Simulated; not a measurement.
# Sn8O16, PBE +U: a self-consistent calculation at fixed positions

Program: an electronic-structure code (development build), plane waves with its own PAW datasets. The cell is a crystal's, with a point defect. It was generated, and needn't be a real material.

## Input

Lengths are in Å, energies in eV and positions fractional. Keys for the starting density, mixing and convergence are left out.

```yaml
crystal:
  lattice:
    - [4.80917498, 4.80917498, 0.0]
    - [-4.80917498, 4.80917498, 0.0]
    - [0.0, 0.0, 6.34811097]
  atoms:
    - { symbol: Sn, position: [0.0, 0.007608631, 0.009704886] }
    - { symbol: Sn, position: [0.0, 0.007608631, 0.490295114] }
    - { symbol: Sn, position: [0.5, 0.5, 0.0] }
    - { symbol: Sn, position: [0.5, 0.5, 0.5] }
    - { symbol: Sn, position: [0.5, 0.0, 0.25] }
    - { symbol: Sn, position: [0.5, 0.0, 0.75] }
    - { symbol: Sn, position: [0.0, 0.5, 0.25] }
    - { symbol: Sn, position: [0.0, 0.488170162, 0.75] }
    - { symbol: O, position: [0.304, 0.0, 0.0] }
    - { symbol: O, position: [0.304, 0.0, 0.5] }
    - { symbol: O, position: [0.804, 0.5, 0.0] }
    - { symbol: O, position: [0.804, 0.5, 0.5] }
    - { symbol: O, position: [0.696, 0.0, 0.0] }
    - { symbol: O, position: [0.696, 0.0, 0.5] }
    - { symbol: O, position: [0.196, 0.5, 0.0] }
    - { symbol: O, position: [0.196, 0.5, 0.5] }
    - { symbol: O, position: [0.5, 0.696, 0.25] }
    - { symbol: O, position: [0.5, 0.696, 0.75] }
    - { symbol: O, position: [0.0, 0.196, 0.25] }
    - { symbol: O, position: [0.0, 0.196, 0.75] }
    - { symbol: O, position: [0.5, 0.304, 0.25] }
    - { symbol: O, position: [0.5, 0.304, 0.75] }
    - { symbol: O, position: [0.0, 0.804, 0.25] }
    - { symbol: O, position: [0.0, 0.804, 0.75], spin: 1.0 }
kpoints:
  mp_grid: { grid: [3, 3, 3], shift: [0.5, 0.5, 0.0] }
magnetization:
  spin_polarized: true
scf:
  occupations: { method: gaussian, width: 0.0668 }
hamiltonian:
  pseudopotentials: { kind: paw }
  xc: pbe
  hubbard:
    projectors: all-electron-ortho-atomic
    sites: [{ species: O, l: p, u_eff: 5.01 }]
basis:
  ecutwfc: 420
total_charge: 1
```

## Result

- Free energy: -57250.5900 eV per cell, -2385.4412 eV per atom (its zero depends on the PAW datasets)
- Energy extrapolated to zero smearing: -57250.5900 eV per cell
- Valence electrons: 207
- k-points at the start of the run: 8
- Spin: collinear

Electrons near each atom are the smooth valence density's integral over a sphere (radii in Å: Sn 1.40, O 0.95). The spheres may overlap, only waves up to 11 Å⁻¹ are summed, and the values aren't ionic charges. The spin moments are the program's own, from other spheres that don't overlap.

| Atom | Electrons | Spin moment, μB |
|---|---|---|
| Sn 1 | 12.57 | 0.00 |
| Sn 2 | 12.57 | 0.00 |
| Sn 3 | 12.54 | 0.00 |
| Sn 4 | 12.54 | 0.00 |
| Sn 5 | 12.54 | 0.00 |
| Sn 6 | 12.55 | 0.00 |
| Sn 7 | 12.54 | 0.00 |
| Sn 8 | 12.58 | 0.00 |
| O 9 | 5.81 | 0.01 |
| O 10 | 5.81 | 0.01 |
| O 11 | 5.81 | 0.01 |
| O 12 | 5.81 | 0.01 |
| O 13 | 5.81 | 0.01 |
| O 14 | 5.81 | 0.01 |
| O 15 | 5.81 | 0.01 |
| O 16 | 5.81 | 0.01 |
| O 17 | 5.81 | 0.00 |
| O 18 | 5.81 | 0.00 |
| O 19 | 5.87 | 0.00 |
| O 20 | 5.83 | 0.00 |
| O 21 | 5.81 | 0.00 |
| O 22 | 5.81 | 0.00 |
| O 23 | 5.81 | 0.00 |
| O 24 | 5.51 | 0.83 |

Long-wave Fourier components of the smooth valence density, as its integral over the cell times exp(-iG·r), in electrons:

| h k l | d, Å | Re | Im |
|---|---|---|---|
| 0 1 0 | 6.801 | -0.12 | -2.23 |
| 1 0 0 | 6.801 | -0.29 | 0.00 |
| 0 0 1 | 6.348 | 0.00 | -1.68 |
| 1 1 0 | 4.809 | -0.08 | -2.03 |
| 1 -1 0 | 4.809 | -0.08 | 2.03 |
| 0 1 1 | 4.641 | 1.04 | -1.35 |
| 0 1 -1 | 4.641 | -1.04 | 1.35 |
| 1 0 1 | 4.641 | 0.00 | -1.55 |
| 1 0 -1 | 4.641 | 0.00 | 1.55 |
| 1 1 1 | 3.833 | 0.92 | -1.23 |
| 1 1 -1 | 3.833 | -0.92 | 1.23 |
| 1 -1 1 | 3.833 | -0.92 | -1.23 |
| 1 -1 -1 | 3.833 | 0.92 | 1.23 |
| 0 2 0 | 3.401 | 78.5 | -0.60 |

This state isn't known to be the ground state.
